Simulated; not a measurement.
# F4Cu2Ag, PBE: a self-consistent calculation at fixed positions

Program: an electronic-structure code (development build), plane waves with its own PAW datasets. The cell is disordered. It was generated, and needn't be a real material.

## Input

Lengths are in Å, energies in eV and positions fractional. Keys for the starting density, mixing and convergence are left out.

```yaml
crystal:
  lattice:
    - [3.710109, 1.128809, -0.151725]
    - [-0.479601, 5.302808, -0.210813]
    - [-0.611331, -0.372754, 4.472009]
  atoms:
    - { symbol: F, position: [0.645602, 0.279624, 0.16154] }
    - { symbol: F, position: [0.880042, 0.971317, 0.548377] }
    - { symbol: Cu, position: [0.017572, 0.599238, 0.298556] }
    - { symbol: Cu, position: [0.077965, 0.31019, 0.778302] }
    - { symbol: F, position: [0.387693, 0.122614, 0.336682] }
    - { symbol: F, position: [0.013343, 0.975611, 0.035688] }
    - { symbol: Ag, position: [0.505394, 0.797162, 0.788225] }
kpoints:
  mp_grid: { grid: [5, 4, 4], shift: [0.5, 0.5, 0.0] }
magnetization:
  spin_polarized: false
scf:
  occupations: { method: fermi_dirac }
  lower_state_search: "off"
hamiltonian:
  pseudopotentials: { kind: paw }
  xc: pbe
basis:
  ecutwfc: 420
```

## Result

- Free energy: -24063.8574 eV per cell, -3437.6939 eV per atom (its zero depends on the PAW datasets)
- Energy extrapolated to zero smearing: -24063.7601 eV per cell
- Valence electrons: 85
- k-points at the start of the run: 40
- Spin: not polarised

Electrons near each atom are the smooth valence density's integral over a sphere (radii in Å: F 0.96, Cu 1.40, Ag 1.40). The spheres may overlap, only waves up to 11 Å⁻¹ are summed, and the values aren't ionic charges.

| Atom | Electrons |
|---|---|
| F 1 | 6.54 |
| F 2 | 6.63 |
| Cu 3 | 18.00 |
| Cu 4 | 17.99 |
| F 5 | 6.54 |
| F 6 | 6.60 |
| Ag 7 | 17.83 |

Long-wave Fourier components of the smooth valence density, as its integral over the cell times exp(-iG·r), in electrons:

| h k l | d, Å | Re | Im |
|---|---|---|---|
| 0 1 0 | 5.202 | 0.75 | 1.02 |
| 0 0 1 | 4.433 | 1.84 | 5.36 |
| 1 0 0 | 3.741 | 17.4 | -4.19 |
| 0 1 -1 | 3.502 | -0.20 | -11.1 |
| 1 1 0 | 3.352 | -18.7 | -4.54 |
| 0 1 1 | 3.260 | 2.57 | 4.69 |
| 1 0 -1 | 3.141 | -7.54 | 6.86 |
| 1 1 -1 | 2.979 | -23.2 | -5.75 |
| 1 -1 0 | 2.797 | -8.24 | 11.2 |
| 1 0 1 | 2.641 | 1.06 | -6.82 |
| 0 2 0 | 2.601 | -9.84 | 2.92 |
| 1 -1 -1 | 2.469 | 39.5 | -9.18 |
| 1 1 1 | 2.446 | 34.4 | -12.6 |
| 1 2 0 | 2.354 | 11.7 | -2.19 |

This state isn't known to be the ground state.
